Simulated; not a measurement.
# ZrP, r2SCAN: a self-consistent calculation at fixed positions

Program: an electronic-structure code (development build), plane waves with its own PAW datasets. The cell is a known structure type with other elements put in, then strained and with its atoms displaced. It was generated, and needn't be a real material.

## Input

Lengths are in Å, energies in eV and positions fractional. Keys for the starting density, mixing and convergence are left out.

```yaml
crystal:
  lattice:
    - [0.060329, 2.475288, 2.480423]
    - [2.559979, 0.021322, 2.51943]
    - [2.575827, 2.530144, 0.005474]
  atoms:
    - { symbol: Zr, position: [0.963534, 0.076526, 0.990077] }
    - { symbol: P, position: [0.500969, 0.481919, 0.480577] }
kpoints:
  mp_grid: { grid: [6, 6, 6], shift: [0.0, 0.0, 0.5] }
magnetization:
  spin_polarized: false
scf:
  occupations: { method: gaussian, width: 0.2442 }
  lower_state_search: "off"
hamiltonian:
  pseudopotentials: { kind: paw }
  xc: r2scan
basis:
  ecutwfc: 500
```

## Result

- Free energy: -4956.0888 eV per cell, -2478.0444 eV per atom (its zero depends on the PAW datasets)
- Energy extrapolated to zero smearing: -4956.0771 eV per cell
- Valence electrons: 17
- k-points at the start of the run: 108
- Spin: not polarised

Electrons near each atom are the smooth valence density's integral over a sphere (radii in Å: Zr 1.40, P 1.39). The spheres may overlap, only waves up to 11 Å⁻¹ are summed, and the values aren't ionic charges.

| Atom | Electrons |
|---|---|
| Zr 1 | 10.54 |
| P 2 | 5.35 |

Long-wave Fourier components of the smooth valence density, as the integral over the cell of the density times exp(-iG·r), in electrons:

| h k l | d, Å | Re | Im |
|---|---|---|---|
| 1 1 1 | 2.929 | 3.95 | -1.54 |
| 0 0 1 | 2.922 | 4.00 | 0.14 |
| 0 1 0 | 2.897 | 3.34 | -2.90 |
| 1 0 0 | 2.838 | 3.76 | 1.29 |
| 0 1 1 | 2.537 | 5.50 | -1.64 |
| 1 1 0 | 2.497 | 5.62 | -1.03 |
| 1 0 1 | 2.491 | 5.55 | 1.45 |
| 1 1 2 | 1.805 | 2.50 | -0.26 |
| 1 2 1 | 1.796 | 1.99 | -1.45 |
| 0 1 -1 | 1.776 | 2.09 | -1.20 |
| 1 0 -1 | 1.764 | 2.29 | 0.37 |
| 2 1 1 | 1.751 | 2.30 | 0.11 |
| 1 -1 0 | 1.751 | 1.77 | 1.45 |
| 1 2 2 | 1.544 | 1.53 | -0.81 |

This state isn't known to be the ground state.
